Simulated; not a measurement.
# NiO6Ca, r2SCAN +U: a self-consistent calculation at fixed positions

Program: an electronic-structure code (development build), plane waves with its own PAW datasets. The cell is a known structure type with other elements put in, at an estimated volume. It was generated, and needn't be a real material.

## Input

Lengths are in Å, energies in eV and positions fractional. Keys for the starting density, mixing and convergence are left out.

```yaml
crystal:
  lattice:
    - [4.88881348, 0.0, 0.0]
    - [-2.44440674, 4.23384334, 0.0]
    - [-2.44440674, 1.41128111, 4.5964827]
  atoms:
    - { symbol: Ni, position: [0.0, 0.0, 0.0] }
    - { symbol: O, position: [0.245, 0.095, 0.79] }
    - { symbol: O, position: [0.905, 0.36, 0.79] }
    - { symbol: O, position: [0.64, 0.755, 0.79] }
    - { symbol: O, position: [0.755, 0.905, 0.21] }
    - { symbol: O, position: [0.095, 0.64, 0.21] }
    - { symbol: O, position: [0.36, 0.245, 0.21] }
    - { symbol: Ca, position: [0.5, 0.5, 0.5] }
kpoints:
  mp_grid: { grid: [5, 5, 4], shift: [0.5, 0.5, 0.5] }
magnetization:
  spin_polarized: true
scf:
  occupations: { method: cold, width: 0.0506 }
hamiltonian:
  pseudopotentials: { kind: paw }
  xc: r2scan
  hubbard:
    projectors: all-electron-ortho-atomic
    sites: [{ species: Ni, l: d, u_eff: 2.75 }]
basis:
  ecutwfc: 500
```

## Result

- Free energy: -11062.2674 eV per cell, -1382.7834 eV per atom (its zero depends on the PAW datasets)
- Energy extrapolated to zero smearing: -11062.2678 eV per cell
- Valence electrons: 64
- k-points at the start of the run: 50
- Spin: collinear
- Total spin moment of the cell: about 6.0 μB

Electrons near each atom are the smooth valence density's integral over a sphere (radii in Å: Ni 1.38, O 0.95, Ca 1.40). The spheres may overlap, only waves up to 11 Å⁻¹ are summed, and the values aren't ionic charges. The spin moments are the program's own, from other spheres that don't overlap.

| Atom | Electrons | Spin moment, μB |
|---|---|---|
| Ni 1 | 20.37 | -0.08 |
| O 2 | 5.45 | 0.87 |
| O 3 | 5.46 | 0.87 |
| O 4 | 5.46 | 0.87 |
| O 5 | 5.45 | 0.87 |
| O 6 | 5.46 | 0.87 |
| O 7 | 5.46 | 0.87 |
| Ca 8 | 9.25 | 0.00 |

Eigenvalues of the Hubbard occupation matrices (spin up; spin down):

- Ni 1 3d: 0.47 0.47 1.00 1.00 1.00; 0.61 0.61 0.90 0.97 0.97

Long-wave Fourier components of the smooth valence density, as its integral over the cell times exp(-iG·r), in electrons:

| h k l | d, Å | Re | Im |
|---|---|---|---|
| 0 0 1 | 4.596 | 15.9 | 0.00 |
| 0 1 0 | 4.047 | 10.1 | 0.00 |
| 1 0 0 | 4.047 | 10.1 | 0.00 |
| 1 -1 -1 | 4.047 | 10.1 | 0.00 |
| 0 1 1 | 3.608 | 24.5 | 0.00 |
| 1 0 -1 | 3.608 | 24.5 | 0.00 |
| 1 -1 0 | 3.608 | 24.5 | 0.00 |
| 0 1 -1 | 2.673 | 15.7 | 0.00 |
| 1 0 1 | 2.673 | 15.7 | 0.00 |
| 1 -1 -2 | 2.673 | 15.7 | 0.00 |
| 1 1 0 | 2.444 | 6.22 | 0.00 |
| 1 -2 -1 | 2.444 | 6.21 | 0.00 |
| 2 -1 -1 | 2.444 | 6.21 | 0.00 |
| 0 1 2 | 2.311 | 6.97 | 0.00 |

A later search on this cell and these settings reached a state 6.4 meV per atom lower, so the state above isn't the ground state.
